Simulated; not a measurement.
# S2Ag2Cu2, PBE: a self-consistent calculation at fixed positions

Program: an electronic-structure code (development build), plane waves with its own PAW datasets. The cell is strained, with displaced atoms. It was generated, and needn't be a real material.

## Input

Lengths are in Å, energies in eV and positions fractional. Keys for the starting density, mixing and convergence are left out.

```yaml
crystal:
  lattice:
    - [1.990064, 3.190938, 0.003194]
    - [2.017153, -3.207452, 0.002463]
    - [-0.011133, -0.000877, -7.785745]
  atoms:
    - { symbol: S, position: [0.793032, 0.261196, 0.747469] }
    - { symbol: S, position: [0.246168, 0.787491, 0.257574] }
    - { symbol: Ag, position: [0.945337, 0.962076, 0.975689] }
    - { symbol: Ag, position: [0.000375, 0.98199, 0.493474] }
    - { symbol: Cu, position: [0.45068, 0.552757, 0.76888], spin: 1, spin_axis: [-0.00143, -0.00011, -1.0] }
    - { symbol: Cu, position: [0.463165, 0.394972, 0.254626], spin: 1, spin_axis: [-0.00143, -0.00011, -1.0] }
kpoints:
  mp_grid: { grid: [5, 5, 3], shift: [0.5, 0.5, 0.5] }
magnetization:
  noncollinear: true
  spin_orbit: false
scf:
  occupations: { method: fermi_dirac }
hamiltonian:
  pseudopotentials: { kind: paw }
  xc: pbe
basis:
  ecutwfc: 420
```

## Result

- Free energy: -30234.8347 eV per cell, -5039.1391 eV per atom (its zero depends on the PAW datasets)
- Energy extrapolated to zero smearing: -30234.8334 eV per cell
- Valence electrons: 88
- k-points at the start of the run: 38
- Spin: spinor wavefunctions, with every site's spin moment under 0.01 μB

Electrons near each atom are the smooth valence density's integral over a sphere (radii in Å: S 1.32, Ag 1.40, Cu 1.40). The spheres may overlap, only waves up to 11 Å⁻¹ are summed, and the values aren't ionic charges.

| Atom | Electrons |
|---|---|
| S 1 | 5.76 |
| S 2 | 5.85 |
| Ag 3 | 18.16 |
| Ag 4 | 18.14 |
| Cu 5 | 19.07 |
| Cu 6 | 19.16 |

Long-wave Fourier components of the smooth valence density, as the integral over the cell of the density times exp(-iG·r), in electrons:

| h k l | d, Å | Re | Im |
|---|---|---|---|
| 0 0 1 | 7.786 | 1.09 | 1.84 |
| 0 0 2 | 3.893 | -10.3 | 10.6 |
| 0 1 0 | 3.409 | 0.86 | 0.28 |
| 1 0 0 | 3.383 | -2.02 | -3.74 |
| 1 -1 0 | 3.199 | 46.2 | 2.44 |
| 0 1 -1 | 3.125 | 6.99 | 4.00 |
| 0 1 1 | 3.120 | -10.5 | 0.63 |
| 1 0 -1 | 3.106 | 2.88 | 1.63 |
| 1 0 1 | 3.100 | -7.17 | 6.38 |
| 1 -1 -1 | 2.959 | 17.0 | 4.25 |
| 1 -1 1 | 2.959 | -14.9 | 3.72 |
| 0 0 3 | 2.595 | -4.27 | 4.39 |
| 0 1 -2 | 2.567 | 45.7 | 7.18 |
| 0 1 2 | 2.562 | 42.2 | 8.37 |

This state isn't known to be the ground state.
